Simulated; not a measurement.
# Cl12Au2Pd2, PBE: a self-consistent calculation at fixed positions

Program: an electronic-structure code (development build), plane waves with its own PAW datasets. The cell is a crystal's, with a point defect. It was generated, and needn't be a real material.

## Input

Lengths are in Å, energies in eV and positions fractional. Keys for the starting density, mixing and convergence are left out.

```yaml
crystal:
  lattice:
    - [2.969599, 5.399634, -0.017999]
    - [-6.263216, 0.043162, 0.018745]
    - [-2.850658, -1.586934, 12.034884]
  atoms:
    - { symbol: Cl, position: [0.36599, 0.951012, 0.135039] }
    - { symbol: Cl, position: [0.637665, 0.053859, 0.870761] }
    - { symbol: Cl, position: [0.021916, 0.474245, 0.365449] }
    - { symbol: Cl, position: [0.978788, 0.51763, 0.636496] }
    - { symbol: Cl, position: [0.494328, 0.498505, 0.499099] }
    - { symbol: Cl, position: [0.751443, 0.876405, 0.359964] }
    - { symbol: Cl, position: [0.248425, 0.122598, 0.637234] }
    - { symbol: Au, position: [0.000908, 0.00077, 0.997333] }
    - { symbol: Cl, position: [0.433214, 0.174208, 0.367572] }
    - { symbol: Au, position: [0.574573, 0.819502, 0.632234] }
    - { symbol: Cl, position: [0.979904, 0.261182, 0.133448] }
    - { symbol: Cl, position: [0.023499, 0.733361, 0.871469] }
    - { symbol: Cl, position: [0.660059, 0.544921, 0.134354] }
    - { symbol: Cl, position: [0.345011, 0.447963, 0.859508] }
    - { symbol: Pd, position: [0.701442, 0.215984, 0.249385] }
    - { symbol: Pd, position: [0.301238, 0.772537, 0.753799] }
kpoints:
  mp_grid: { grid: [4, 4, 2], shift: [0.5, 0.5, 0.5] }
magnetization:
  spin_polarized: false
scf:
  occupations: { method: fermi_dirac }
  lower_state_search: "off"
hamiltonian:
  pseudopotentials: { kind: paw }
  xc: pbe
basis:
  ecutwfc: 420
```

## Result

- Free energy: -53198.8791 eV per cell, -3324.9299 eV per atom (its zero depends on the PAW datasets)
- Energy extrapolated to zero smearing: -53198.6887 eV per cell
- Valence electrons: 158
- k-points at the start of the run: 16
- Spin: not polarised

Electrons near each atom are the smooth valence density's integral over a sphere (radii in Å: Cl 1.28, Au 1.40, Pd 1.40). The spheres may overlap, only waves up to 11 Å⁻¹ are summed, and the values aren't ionic charges.

| Atom | Electrons |
|---|---|
| Cl 1 | 6.14 |
| Cl 2 | 6.12 |
| Cl 3 | 6.11 |
| Cl 4 | 6.11 |
| Cl 5 | 5.95 |
| Cl 6 | 6.06 |
| Cl 7 | 6.05 |
| Au 8 | 17.50 |
| Cl 9 | 6.10 |
| Au 10 | 17.63 |
| Cl 11 | 6.12 |
| Cl 12 | 6.13 |
| Cl 13 | 6.13 |
| Cl 14 | 6.16 |
| Pd 15 | 17.43 |
| Pd 16 | 17.50 |

Long-wave Fourier components of the smooth valence density, as its integral over the cell times exp(-iG·r), in electrons:

| h k l | d, Å | Re | Im |
|---|---|---|---|
| 0 0 1 | 12.024 | 4.66 | 8.65 |
| 0 0 2 | 6.012 | -18.7 | -9.42 |
| 0 1 0 | 5.451 | 21.0 | 9.03 |
| 1 0 0 | 5.371 | -9.57 | 4.68 |
| 1 -1 -1 | 5.261 | 22.7 | -8.60 |
| 0 1 1 | 5.258 | -25.6 | -4.23 |
| 1 0 -1 | 5.169 | -5.88 | 3.74 |
| 1 -1 0 | 5.146 | -14.9 | 11.7 |
| 0 1 -1 | 4.715 | 56.8 | -7.66 |
| 1 0 1 | 4.676 | 54.2 | -9.61 |
| 1 -1 -2 | 4.549 | 39.8 | -1.69 |
| 0 1 2 | 4.364 | 12.6 | -4.37 |
| 1 -1 1 | 4.334 | -3.59 | -6.17 |
| 1 0 -2 | 4.302 | 16.5 | -9.20 |

This state isn't known to be the ground state.
